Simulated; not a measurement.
# Li3TbSb2, PBE: a self-consistent calculation at fixed positions

Program: an electronic-structure code (development build), plane waves with its own PAW datasets. The cell is a known structure type with other elements put in, then strained and with its atoms displaced. It was generated, and needn't be a real material.

## Input

Lengths are in Å, energies in eV and positions fractional. Keys for the starting density, mixing and convergence are left out.

```yaml
crystal:
  lattice:
    - [4.418227, -0.006731, -0.039795]
    - [-2.214943, 3.744135, 0.049047]
    - [-0.063002, 0.053288, 7.104657]
  atoms:
    - { symbol: Li, position: [0.354994, 0.714068, 0.660547] }
    - { symbol: Li, position: [0.639571, 0.347842, 0.343052] }
    - { symbol: Li, position: [0.013476, 0.96866, 0.440531] }
    - { symbol: Tb, position: [0.950526, 0.999385, 0.007997] }
    - { symbol: Sb, position: [0.331554, 0.63421, 0.258063] }
    - { symbol: Sb, position: [0.705378, 0.410322, 0.75769] }
kpoints:
  mp_grid: { grid: [5, 5, 3], shift: [0.5, 0.0, 0.5] }
magnetization:
  spin_polarized: true
scf:
  occupations: { method: fermi_dirac, width: 0.0558 }
hamiltonian:
  pseudopotentials: { kind: paw }
  xc: pbe
basis:
  ecutwfc: 420
```

## Result

- Free energy: -23530.8052 eV per cell, -3921.8009 eV per atom (its zero depends on the PAW datasets)
- Energy extrapolated to zero smearing: -23530.7934 eV per cell
- Valence electrons: 58
- k-points at the start of the run: 38
- Spin: collinear
- Total spin moment of the cell: about 5.9 μB

Electrons near each atom are the smooth valence density's integral over a sphere (radii in Å: Li 1.40, Tb 1.40, Sb 1.40). The spheres may overlap, only waves up to 11 Å⁻¹ are summed, and the values aren't ionic charges. The spin moments are the program's own, from other spheres that don't overlap.

| Atom | Electrons | Spin moment, μB |
|---|---|---|
| Li 1 | 2.97 | 0.00 |
| Li 2 | 3.10 | 0.00 |
| Li 3 | 2.77 | 0.00 |
| Tb 4 | 16.80 | 5.83 |
| Sb 5 | 13.40 | 0.00 |
| Sb 6 | 13.34 | -0.01 |

Long-wave Fourier components of the smooth valence density, as its integral over the cell times exp(-iG·r), in electrons:

| h k l | d, Å | Re | Im |
|---|---|---|---|
| 0 0 1 | 7.103 | 11.6 | -1.75 |
| 1 -1 0 | 3.809 | 6.56 | 2.95 |
| 1 0 0 | 3.799 | 4.09 | 4.87 |
| 0 1 0 | 3.740 | -2.22 | 3.06 |
| 0 0 2 | 3.552 | -7.63 | 2.16 |
| 1 -1 -1 | 3.389 | -4.61 | 5.14 |
| 1 0 -1 | 3.361 | 26.7 | 4.06 |
| 1 0 1 | 3.340 | -3.61 | 5.65 |
| 0 1 1 | 3.331 | 20.9 | -3.55 |
| 1 -1 1 | 3.325 | 26.6 | 2.07 |
| 0 1 -1 | 3.289 | 1.84 | 1.44 |
| 1 -1 -2 | 2.628 | 12.9 | 2.68 |
| 1 0 -2 | 2.604 | 19.9 | 2.84 |
| 0 1 2 | 2.595 | 25.9 | -3.20 |

This state isn't known to be the ground state. An open f shell has many self-consistent states, and a run often ends in a higher one.
